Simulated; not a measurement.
# B2Sc, a composed functional: a self-consistent calculation at fixed positions

Program: an electronic-structure code (development build), plane waves with its own PAW datasets. The cell is a crystal's, with a point defect. It was generated, and needn't be a real material.

## Input

Lengths are in Å, energies in eV and positions fractional. Keys for the starting density, mixing and convergence are left out.

```yaml
crystal:
  lattice:
    - [1.498483, 2.613059, -0.004159]
    - [-1.512368, 2.621075, 0.009997]
    - [-0.017778, 0.004233, 3.852145]
  atoms:
    - { symbol: B, position: [0.341496, 0.329613, 0.502702] }
    - { symbol: B, position: [0.66689, 0.67429, 0.507571] }
    - { symbol: Sc, position: [0.996622, 0.997908, 0.989243] }
kpoints:
  mp_grid: { grid: [7, 7, 5], shift: [0.5, 0.0, 0.5] }
magnetization:
  spin_polarized: false
scf:
  occupations: { method: fermi_dirac }
  lower_state_search: "off"
hamiltonian:
  pseudopotentials: { kind: paw }
  xc: { exchange: { rpbe: 0.86, b88: 0.14 }, correlation: pbe }
basis:
  ecutwfc: 420
```

## Result

- Free energy: -2456.2058 eV per cell, -818.7353 eV per atom (its zero depends on the PAW datasets)
- Energy extrapolated to zero smearing: -2456.1831 eV per cell
- Valence electrons: 17
- k-points at the start of the run: 123
- Spin: not polarised

Electrons near each atom are the smooth valence density's integral over a sphere (radii in Å: B 1.15, Sc 1.40). The spheres may overlap, only waves up to 11 Å⁻¹ are summed, and the values aren't ionic charges.

| Atom | Electrons |
|---|---|
| B 1 | 3.30 |
| B 2 | 3.30 |
| Sc 3 | 9.85 |

Long-wave Fourier components of the smooth valence density, as its integral over the cell times exp(-iG·r), in electrons:

| h k l | d, Å | Re | Im |
|---|---|---|---|
| 0 0 1 | 3.852 | 3.75 | 0.66 |
| 1 1 0 | 2.617 | 4.42 | 0.24 |
| 0 1 0 | 2.616 | 4.53 | 0.09 |
| 1 0 0 | 2.604 | 4.38 | 0.15 |
| 0 1 1 | 2.173 | 5.17 | 0.33 |
| 1 1 1 | 2.167 | 5.25 | 0.40 |
| 1 0 -1 | 2.164 | 5.28 | -0.20 |
| 1 1 -1 | 2.163 | 5.22 | -0.15 |
| 0 1 -1 | 2.155 | 5.15 | -0.23 |
| 1 0 1 | 2.150 | 5.17 | 0.35 |
| 0 0 2 | 1.926 | 4.68 | 0.45 |
| 0 1 2 | 1.558 | 2.53 | 0.40 |
| 1 0 -2 | 1.554 | 2.50 | -0.31 |
| 1 1 2 | 1.553 | 2.48 | 0.46 |

This state isn't known to be the ground state.
